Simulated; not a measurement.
# C2Th, PBE: a self-consistent calculation at fixed positions

Program: an electronic-structure code (development build), plane waves with its own PAW datasets. The cell is a known structure type with other elements put in, at an estimated volume. It was generated, and needn't be a real material.

## Input

Lengths are in Å, energies in eV and positions fractional. Keys for the starting density, mixing and convergence are left out.

```yaml
crystal:
  lattice:
    - [-2.014773, 2.014773, 2.560129]
    - [2.014773, -2.014773, 2.560129]
    - [2.014773, 2.014773, -2.560129]
  atoms:
    - { symbol: C, position: [0.75, 0.25, 0.5] }
    - { symbol: C, position: [0.25, 0.75, 0.5] }
    - { symbol: Th, position: [0.0, 0.0, 0.0] }
kpoints:
  mp_grid: { grid: [6, 6, 6], shift: [0.5, 0.5, 0.5] }
magnetization:
  spin_polarized: false
scf:
  occupations: { method: cold, width: 0.0125 }
  lower_state_search: "off"
hamiltonian:
  pseudopotentials: { kind: paw }
  xc: pbe
basis:
  ecutwfc: 420
```

## Result

- Free energy: -13731.1501 eV per cell, -4577.0500 eV per atom (its zero depends on the PAW datasets)
- Energy extrapolated to zero smearing: -13731.1502 eV per cell
- Valence electrons: 20
- k-points at the start of the run: 28
- Spin: not polarised

Electrons near each atom are the smooth valence density's integral over a sphere (radii in Å: C 1.06, Th 1.40). The spheres may overlap, only waves up to 11 Å⁻¹ are summed, and the values aren't ionic charges.

| Atom | Electrons |
|---|---|
| C 1 | 3.70 |
| C 2 | 3.70 |
| Th 3 | 9.08 |

Long-wave Fourier components of the smooth valence density, as the integral over the cell of the density times exp(-iG·r), in electrons:

| h k l | d, Å | Re | Im |
|---|---|---|---|
| 0 1 0 | 3.167 | 4.37 | 0.00 |
| 0 1 -1 | 3.167 | 4.37 | 0.00 |
| 1 0 0 | 3.167 | 4.37 | 0.00 |
| 1 0 -1 | 3.167 | 4.37 | 0.00 |
| 0 0 1 | 2.849 | -0.94 | 0.00 |
| 1 -1 0 | 2.849 | -0.94 | 0.00 |
| 1 1 -1 | 2.560 | -1.22 | 0.00 |
| 1 -1 1 | 2.015 | 3.43 | 0.00 |
| 1 -1 -1 | 2.015 | 3.43 | 0.00 |
| 0 2 -1 | 1.904 | 2.86 | 0.00 |
| 1 1 0 | 1.904 | 2.86 | 0.00 |
| 1 1 -2 | 1.904 | 2.86 | 0.00 |
| 2 0 -1 | 1.904 | 2.86 | 0.00 |
| 0 1 1 | 1.700 | 0.23 | 0.00 |

This state isn't known to be the ground state.
